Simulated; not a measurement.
# NaLi5Sn4, PBE: a self-consistent calculation at fixed positions

Program: an electronic-structure code (development build), plane waves with its own PAW datasets. The cell is a crystal's, with a point defect. It was generated, and needn't be a real material.

## Input

Lengths are in Å, energies in eV and positions fractional. Keys for the starting density, mixing and convergence are left out.

```yaml
crystal:
  lattice:
    - [4.690995, 0.000698, 0.000645]
    - [-2.344893, 4.059138, -2.8e-05]
    - [-2.343849, 1.353576, 10.524923]
  atoms:
    - { symbol: Na, position: [0.441881, 0.481123, 0.512875] }
    - { symbol: Li, position: [0.635294, 0.41927, 0.789954] }
    - { symbol: Li, position: [0.838337, 0.042216, 0.811836] }
    - { symbol: Sn, position: [0.739428, 0.274633, 0.272526] }
    - { symbol: Li, position: [0.643149, 0.298283, 0.029259] }
    - { symbol: Sn, position: [0.851774, 0.155784, 0.576366] }
    - { symbol: Sn, position: [0.150935, 0.763189, 0.652308] }
    - { symbol: Li, position: [0.076285, 0.936901, 0.192431] }
    - { symbol: Sn, position: [0.288531, 0.66975, 0.954791] }
    - { symbol: Li, position: [0.111785, 0.863347, 0.429218] }
kpoints:
  mp_grid: { grid: [5, 5, 2], shift: [0.0, 0.0, 0.0] }
magnetization:
  spin_polarized: false
scf:
  occupations: { method: fermi_dirac }
  lower_state_search: "off"
hamiltonian:
  pseudopotentials: { kind: paw }
  xc: pbe
basis:
  ecutwfc: 420
```

## Result

- Free energy: -26606.1806 eV per cell, -2660.6181 eV per atom (its zero depends on the PAW datasets)
- Energy extrapolated to zero smearing: -26606.1381 eV per cell
- Valence electrons: 80
- k-points at the start of the run: 26
- Spin: not polarised

Electrons near each atom are the smooth valence density's integral over a sphere (radii in Å: Na 1.40, Li 1.40, Sn 1.40). The spheres may overlap, only waves up to 11 Å⁻¹ are summed, and the values aren't ionic charges.

| Atom | Electrons |
|---|---|
| Na 1 | 8.57 |
| Li 2 | 2.73 |
| Li 3 | 2.79 |
| Sn 4 | 12.21 |
| Li 5 | 2.80 |
| Sn 6 | 12.50 |
| Sn 7 | 12.49 |
| Li 8 | 2.62 |
| Sn 9 | 12.20 |
| Li 10 | 2.92 |

Long-wave Fourier components of the smooth valence density, as the integral over the cell of the density times exp(-iG·r), in electrons:

| h k l | d, Å | Re | Im |
|---|---|---|---|
| 0 0 1 | 10.525 | -14.1 | 9.18 |
| 0 0 2 | 5.263 | 7.27 | -9.62 |
| 1 0 0 | 4.029 | 3.86 | 0.28 |
| 1 -1 -1 | 4.028 | 0.14 | -0.03 |
| 0 1 0 | 4.026 | -4.33 | -1.49 |
| 1 0 -1 | 3.934 | -17.3 | -11.2 |
| 1 -1 0 | 3.933 | -19.6 | 3.70 |
| 0 1 1 | 3.932 | -17.2 | 9.17 |
| 1 0 1 | 3.612 | 4.93 | -2.20 |
| 1 -1 -2 | 3.611 | 9.07 | 12.7 |
| 0 1 -1 | 3.610 | 9.88 | 7.49 |
| 0 0 3 | 3.508 | 7.09 | 24.6 |
| 1 -1 1 | 3.416 | -11.0 | 0.49 |
| 1 0 -2 | 3.416 | -7.30 | -3.93 |

This state isn't known to be the ground state.
